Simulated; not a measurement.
# S4Cs2Pt3, PBE: a self-consistent calculation at fixed positions

Program: an electronic-structure code (development build), plane waves with its own PAW datasets. The cell is a known structure type with other elements put in, then strained and with its atoms displaced. It was generated, and needn't be a real material.

## Input

Lengths are in Å, energies in eV and positions fractional. Keys for the starting density, mixing and convergence are left out.

```yaml
crystal:
  lattice:
    - [3.225087, -0.1318, 5.260707]
    - [3.277275, -6.890759, 0.144002]
    - [3.194793, 0.071524, -5.241287]
  atoms:
    - { symbol: S, position: [0.627395, 0.181042, 0.250079] }
    - { symbol: S, position: [0.276763, 0.229304, 0.597059] }
    - { symbol: S, position: [0.501386, 0.760546, 0.801473] }
    - { symbol: S, position: [0.796174, 0.780245, 0.419028] }
    - { symbol: Cs, position: [0.101324, 0.697076, 0.094655] }
    - { symbol: Cs, position: [0.787818, 0.336803, 0.84175] }
    - { symbol: Pt, position: [0.504658, 0.024519, 0.497882] }
    - { symbol: Pt, position: [0.033983, 0.004956, 0.520353] }
    - { symbol: Pt, position: [0.517412, 0.013481, 0.984215] }
kpoints:
  mp_grid: { grid: [4, 3, 4], shift: [0.5, 0.5, 0.0] }
magnetization:
  spin_polarized: false
scf:
  occupations: { method: fermi_dirac }
  lower_state_search: "off"
hamiltonian:
  pseudopotentials: { kind: paw }
  xc: pbe
basis:
  ecutwfc: 420
```

## Result

- Free energy: -52523.4652 eV per cell, -5835.9406 eV per atom (its zero depends on the PAW datasets)
- Energy extrapolated to zero smearing: -52523.4637 eV per cell
- Valence electrons: 96
- k-points at the start of the run: 24
- Spin: not polarised

Electrons near each atom are the smooth valence density's integral over a sphere (radii in Å: S 1.32, Cs 1.40, Pt 1.40). The spheres may overlap, only waves up to 11 Å⁻¹ are summed, and the values aren't ionic charges.

| Atom | Electrons |
|---|---|
| S 1 | 5.98 |
| S 2 | 5.82 |
| S 3 | 5.46 |
| S 4 | 5.38 |
| Cs 5 | 6.72 |
| Cs 6 | 6.72 |
| Pt 7 | 17.28 |
| Pt 8 | 17.20 |
| Pt 9 | 17.47 |

Long-wave Fourier components of the smooth valence density, as the integral over the cell of the density times exp(-iG·r), in electrons:

| h k l | d, Å | Re | Im |
|---|---|---|---|
| 0 1 0 | 6.856 | 46.6 | -3.23 |
| 1 0 -1 | 5.248 | -13.0 | 7.68 |
| 1 1 0 | 5.162 | -16.1 | 5.42 |
| 0 0 1 | 5.082 | -13.0 | 5.00 |
| 0 1 1 | 5.068 | -15.3 | 4.60 |
| 1 0 0 | 5.033 | -16.1 | 4.27 |
| 1 1 -1 | 4.248 | -17.7 | 2.03 |
| 1 -1 -1 | 4.091 | -20.7 | 1.30 |
| 1 2 0 | 3.577 | -15.3 | 3.53 |
| 0 1 -1 | 3.512 | -17.4 | 2.99 |
| 0 2 1 | 3.499 | -16.9 | 3.56 |
| 1 -1 0 | 3.451 | -15.9 | -5.89 |
| 0 2 0 | 3.428 | 19.5 | -7.24 |
| 1 1 1 | 3.209 | 5.61 | 2.30 |

This state isn't known to be the ground state.
